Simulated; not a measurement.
# PbHgPd4Pr4, PBE: a self-consistent calculation at fixed positions

Program: an electronic-structure code (development build), plane waves with its own PAW datasets. The cell is a crystal's, with a point defect. It was generated, and needn't be a real material.

## Input

Lengths are in Å, energies in eV and positions fractional. Keys for the starting density, mixing and convergence are left out.

```yaml
crystal:
  lattice:
    - [7.645716, -0.009429, 0.048733]
    - [-0.009429, 7.605712, -0.108188]
    - [0.023732, -0.052685, 3.816491]
  atoms:
    - { symbol: Pb, position: [0.005294, 0.993293, 0.042852] }
    - { symbol: Hg, position: [0.51309, 0.510122, 0.978236] }
    - { symbol: Pd, position: [0.372903, 0.852567, 0.978199] }
    - { symbol: Pd, position: [0.109423, 0.333767, 0.968505] }
    - { symbol: Pd, position: [0.646352, 0.133738, 0.970642] }
    - { symbol: Pd, position: [0.894779, 0.622778, 0.974947] }
    - { symbol: Pr, position: [0.176467, 0.662251, 0.470448] }
    - { symbol: Pr, position: [0.35872, 0.211122, 0.448663] }
    - { symbol: Pr, position: [0.822571, 0.352453, 0.427336] }
    - { symbol: Pr, position: [0.66923, 0.803371, 0.593206] }
kpoints:
  mp_grid: { grid: [3, 3, 5], shift: [0.5, 0.5, 0.5] }
magnetization:
  spin_polarized: false
scf:
  occupations: { method: fermi_dirac }
  lower_state_search: "off"
hamiltonian:
  pseudopotentials: { kind: paw }
  xc: pbe
basis:
  ecutwfc: 420
```

## Result

- Free energy: -81353.5179 eV per cell, -8135.3518 eV per atom (its zero depends on the PAW datasets)
- Energy extrapolated to zero smearing: -81352.6946 eV per cell
- Valence electrons: 158
- k-points at the start of the run: 23
- Spin: not polarised

Electrons near each atom are the smooth valence density's integral over a sphere (radii in Å: Pb 1.40, Hg 1.40, Pd 1.40, Pr 1.40). The spheres may overlap, only waves up to 11 Å⁻¹ are summed, and the values aren't ionic charges.

| Atom | Electrons |
|---|---|
| Pb 1 | 12.14 |
| Hg 2 | 18.75 |
| Pd 3 | 17.40 |
| Pd 4 | 17.46 |
| Pd 5 | 17.39 |
| Pd 6 | 17.54 |
| Pr 7 | 10.53 |
| Pr 8 | 10.49 |
| Pr 9 | 10.60 |
| Pr 10 | 10.57 |

Long-wave Fourier components of the smooth valence density, as its integral over the cell times exp(-iG·r), in electrons:

| h k l | d, Å | Re | Im |
|---|---|---|---|
| 1 0 0 | 7.645 | -4.15 | 3.22 |
| 0 1 0 | 7.604 | -11.3 | 0.10 |
| 1 -1 0 | 5.397 | -9.32 | 0.55 |
| 1 1 0 | 5.385 | -5.42 | -4.18 |
| 2 0 0 | 3.823 | 11.4 | -1.82 |
| 0 0 1 | 3.815 | 50.2 | 5.85 |
| 0 2 0 | 3.802 | -5.63 | -1.68 |
| 0 1 -1 | 3.449 | 4.62 | 1.16 |
| 1 0 1 | 3.431 | -4.95 | -3.48 |
| 2 -1 0 | 3.418 | 10.5 | -3.48 |
| 2 1 0 | 3.412 | -26.5 | -0.74 |
| 1 -2 0 | 3.407 | -19.4 | 7.32 |
| 1 2 0 | 3.401 | 14.6 | 7.76 |
| 1 0 -1 | 3.397 | 2.60 | 7.61 |

This state isn't known to be the ground state.
